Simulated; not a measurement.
# Fe2O2Cl2, a composed functional: a self-consistent calculation at fixed positions

Program: an electronic-structure code (development build), plane waves with its own PAW datasets. The cell is a known structure type with other elements put in, at an estimated volume. It was generated, and needn't be a real material.

## Input

Lengths are in Å, energies in eV and positions fractional. Keys for the starting density, mixing and convergence are left out.

```yaml
crystal:
  lattice:
    - [3.72582611, 0.0, 0.0]
    - [0.0, 3.11723318, 0.0]
    - [0.0, 0.0, 8.06313901]
  atoms:
    - { symbol: Fe, position: [0.25, 0.25, 0.102], spin: 4.0 }
    - { symbol: Fe, position: [0.75, 0.75, 0.898], spin: 4.0 }
    - { symbol: O, position: [0.25, 0.75, 0.965] }
    - { symbol: O, position: [0.75, 0.25, 0.035] }
    - { symbol: Cl, position: [0.25, 0.75, 0.32] }
    - { symbol: Cl, position: [0.75, 0.25, 0.68] }
kpoints:
  mp_grid: { grid: [5, 6, 3], shift: [0, 0, 0] }
magnetization:
  spin_polarized: true
scf:
  occupations: { method: fermi_dirac }
hamiltonian:
  pseudopotentials: { kind: paw }
  xc:
    exchange: pbe
    correlation: pbe
    exx: { coeff: 0.321, omega: 0.246 }
basis:
  ecutwfc: 420
```

## Result

- Free energy: -12255.9815 eV per cell, -2042.6636 eV per atom (its zero depends on the PAW datasets)
- Energy extrapolated to zero smearing: -12255.9815 eV per cell
- Valence electrons: 58
- k-points at the start of the run: 24
- Spin: collinear
- Total spin moment of the cell: about 10.0 μB

Electrons near each atom are the smooth valence density's integral over a sphere (radii in Å: Fe 1.40, O 0.95, Cl 1.28). The spheres may overlap, only waves up to 11 Å⁻¹ are summed, and the values aren't ionic charges. The spin moments are the program's own, from other spheres that don't overlap.

| Atom | Electrons | Spin moment, μB |
|---|---|---|
| Fe 1 | 16.13 | 3.97 |
| Fe 2 | 16.13 | 3.97 |
| O 3 | 5.93 | 0.41 |
| O 4 | 5.93 | 0.41 |
| Cl 5 | 6.30 | 0.19 |
| Cl 6 | 6.30 | 0.19 |

Long-wave Fourier components of the smooth valence density, as its integral over the cell times exp(-iG·r), in electrons:

| h k l | d, Å | Re | Im |
|---|---|---|---|
| 0 0 1 | 8.063 | 29.8 | 0.00 |
| 0 0 2 | 4.032 | 10.4 | 0.00 |
| 1 0 1 | 3.382 | -19.4 | 0.00 |
| 1 0 -1 | 3.382 | 19.4 | 0.00 |
| 0 1 1 | 2.908 | -8.84 | 0.00 |
| 0 1 -1 | 2.908 | 8.84 | 0.00 |
| 1 0 2 | 2.736 | -12.1 | 0.00 |
| 1 0 -2 | 2.736 | 12.1 | 0.00 |
| 0 0 3 | 2.688 | 5.18 | 0.00 |
| 0 1 2 | 2.466 | -26.0 | 0.00 |
| 0 1 -2 | 2.466 | 26.0 | 0.00 |
| 1 1 0 | 2.391 | -7.02 | 0.00 |
| 1 -1 0 | 2.391 | 7.02 | 0.00 |
| 1 1 1 | 2.292 | -9.60 | 0.00 |

This state isn't known to be the ground state.
